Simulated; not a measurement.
# Ba2Y2Ag2Te6, r2SCAN: a self-consistent calculation at fixed positions

Program: an electronic-structure code (development build), plane waves with its own PAW datasets. The cell is strained, with displaced atoms. It was generated, and needn't be a real material.

## Input

Lengths are in Å, energies in eV and positions fractional. Keys for the starting density, mixing and convergence are left out.

```yaml
crystal:
  lattice:
    - [4.442654, 0.096423, -0.012202]
    - [2.061358, -7.161027, -0.005916]
    - [0.030893, 0.000282, -10.905611]
  atoms:
    - { symbol: Ba, position: [0.705705, 0.527435, 0.751978] }
    - { symbol: Ba, position: [0.233162, 0.495298, 0.236381] }
    - { symbol: "Y", position: [0.043789, 0.990544, 0.003961] }
    - { symbol: "Y", position: [0.009171, 0.003744, 0.476215] }
    - { symbol: Ag, position: [0.500162, 0.059422, 0.724608] }
    - { symbol: Ag, position: [0.54898, 0.920553, 0.244163] }
    - { symbol: Te, position: [0.382652, 0.296378, 0.921712] }
    - { symbol: Te, position: [0.590519, 0.734441, 0.443343] }
    - { symbol: Te, position: [0.607769, 0.741708, 0.046668] }
    - { symbol: Te, position: [0.342038, 0.256033, 0.557941] }
    - { symbol: Te, position: [0.062133, 0.852614, 0.741372] }
    - { symbol: Te, position: [0.910866, 0.170645, 0.256107] }
kpoints:
  mp_grid: { grid: [4, 3, 2], shift: [0.0, 0.5, 0.0] }
magnetization:
  spin_polarized: false
scf:
  occupations: { method: methfessel_paxton, width: 0.2187 }
  lower_state_search: "off"
hamiltonian:
  pseudopotentials: { kind: paw }
  xc: r2scan
basis:
  ecutwfc: 500
```

## Result

- Free energy: -76839.6512 eV per cell, -6403.3043 eV per atom (its zero depends on the PAW datasets)
- Energy extrapolated to zero smearing: -76839.6515 eV per cell
- Valence electrons: 176
- k-points at the start of the run: 14
- Spin: not polarised

Electrons near each atom are the smooth valence density's integral over a sphere (radii in Å: Ba 1.40, Y 1.40, Ag 1.40, Te 1.40). The spheres may overlap, only waves up to 11 Å⁻¹ are summed, and the values aren't ionic charges.

| Atom | Electrons |
|---|---|
| Ba 1 | 7.40 |
| Ba 2 | 7.37 |
| Y 3 | 8.83 |
| Y 4 | 8.99 |
| Ag 5 | 18.45 |
| Ag 6 | 18.32 |
| Te 7 | 14.27 |
| Te 8 | 14.34 |
| Te 9 | 14.41 |
| Te 10 | 14.46 |
| Te 11 | 14.39 |
| Te 12 | 14.41 |

Long-wave Fourier components of the smooth valence density, as its integral over the cell times exp(-iG·r), in electrons:

| h k l | d, Å | Re | Im |
|---|---|---|---|
| 0 0 1 | 10.905 | -3.21 | 1.02 |
| 0 1 0 | 7.204 | 43.2 | 2.77 |
| 0 1 1 | 6.011 | 3.78 | 2.95 |
| 0 1 -1 | 6.011 | -15.3 | 3.83 |
| 0 0 2 | 5.453 | -17.4 | -2.15 |
| 0 1 2 | 4.348 | -17.6 | -4.20 |
| 0 1 -2 | 4.348 | -19.7 | 8.37 |
| 1 0 0 | 4.296 | -30.6 | -0.34 |
| 1 1 0 | 4.191 | -21.9 | -1.87 |
| 1 0 1 | 4.004 | 16.0 | -1.39 |
| 1 0 -1 | 3.990 | -16.9 | 4.67 |
| 1 1 1 | 3.919 | -20.0 | 0.96 |
| 1 1 -1 | 3.905 | 26.9 | 3.13 |
| 0 0 3 | 3.635 | 4.91 | 0.72 |

This state isn't known to be the ground state.
